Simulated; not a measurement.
# Ni2O8S2, PBE: a self-consistent calculation at fixed positions

Program: an electronic-structure code (development build), plane waves with its own PAW datasets. The cell is strained, with displaced atoms. It was generated, and needn't be a real material.

## Input

Lengths are in Å, energies in eV and positions fractional. Keys for the starting density, mixing and convergence are left out.

```yaml
crystal:
  lattice:
    - [2.644292, 3.883133, 0.006967]
    - [2.47848, -3.774135, -0.039402]
    - [0.039878, -0.037476, -6.432606]
  atoms:
    - { symbol: Ni, position: [0.012272, 0.026928, 0.003519], spin: 2.0 }
    - { symbol: Ni, position: [0.033833, 0.017146, 0.505541], spin: -2.0 }
    - { symbol: O, position: [0.233107, 0.737609, 0.990359] }
    - { symbol: O, position: [0.767938, 0.286145, 0.48054] }
    - { symbol: O, position: [0.770828, 0.266313, 0.008136] }
    - { symbol: O, position: [0.245999, 0.745613, 0.521185] }
    - { symbol: S, position: [0.342826, 0.632061, 0.759549] }
    - { symbol: S, position: [0.659069, 0.365891, 0.263353] }
    - { symbol: O, position: [0.750065, 0.789112, 0.762536] }
    - { symbol: O, position: [0.297528, 0.214153, 0.241428] }
    - { symbol: O, position: [0.766483, 0.705282, 0.238564] }
    - { symbol: O, position: [0.200297, 0.254148, 0.74069] }
kpoints:
  mp_grid: { grid: [4, 4, 3], shift: [0.0, 0.0, 0.0] }
magnetization:
  spin_polarized: true
scf:
  occupations: { method: gaussian, width: 0.071 }
hamiltonian:
  pseudopotentials: { kind: paw }
  xc: pbe
basis:
  ecutwfc: 420
```

## Result

- Free energy: -18010.7101 eV per cell, -1500.8925 eV per atom (its zero depends on the PAW datasets)
- Energy extrapolated to zero smearing: -18010.7101 eV per cell
- Valence electrons: 96
- k-points at the start of the run: 26
- Spin: collinear
- Total spin moment of the cell: about 0.0 μB

Electrons near each atom are the smooth valence density's integral over a sphere (radii in Å: Ni 1.38, O 0.95, S 1.32). The spheres may overlap, only waves up to 11 Å⁻¹ are summed, and the values aren't ionic charges. The spin moments are the program's own, from other spheres that don't overlap.

| Atom | Electrons | Spin moment, μB |
|---|---|---|
| Ni 1 | 18.14 | 1.39 |
| Ni 2 | 17.98 | -1.41 |
| O 3 | 5.62 | 0.00 |
| O 4 | 5.77 | -0.01 |
| O 5 | 5.60 | 0.06 |
| O 6 | 5.66 | -0.04 |
| S 7 | 6.93 | 0.00 |
| S 8 | 8.47 | 0.00 |
| O 9 | 5.62 | 0.01 |
| O 10 | 5.84 | -0.01 |
| O 11 | 6.02 | 0.00 |
| O 12 | 5.86 | 0.01 |

Long-wave Fourier components of the smooth valence density, as its integral over the cell times exp(-iG·r), in electrons:

| h k l | d, Å | Re | Im |
|---|---|---|---|
| 0 0 1 | 6.432 | 0.84 | 0.33 |
| 1 0 0 | 4.342 | 28.8 | -3.88 |
| 0 1 0 | 4.172 | 24.0 | -4.30 |
| 1 -1 0 | 3.826 | 26.1 | -2.24 |
| 1 0 1 | 3.605 | 7.34 | 4.92 |
| 1 0 -1 | 3.592 | -5.98 | -0.12 |
| 0 1 1 | 3.528 | -5.61 | 1.62 |
| 0 1 -1 | 3.473 | 6.14 | -1.59 |
| 1 -1 -1 | 3.306 | 12.2 | 2.72 |
| 1 -1 1 | 3.271 | -11.0 | 4.03 |
| 0 0 2 | 3.216 | 22.7 | -1.85 |
| 1 0 2 | 2.589 | 25.2 | -5.55 |
| 1 0 -2 | 2.579 | 29.7 | -2.25 |
| 0 1 2 | 2.569 | 24.6 | -4.84 |

This state isn't known to be the ground state.
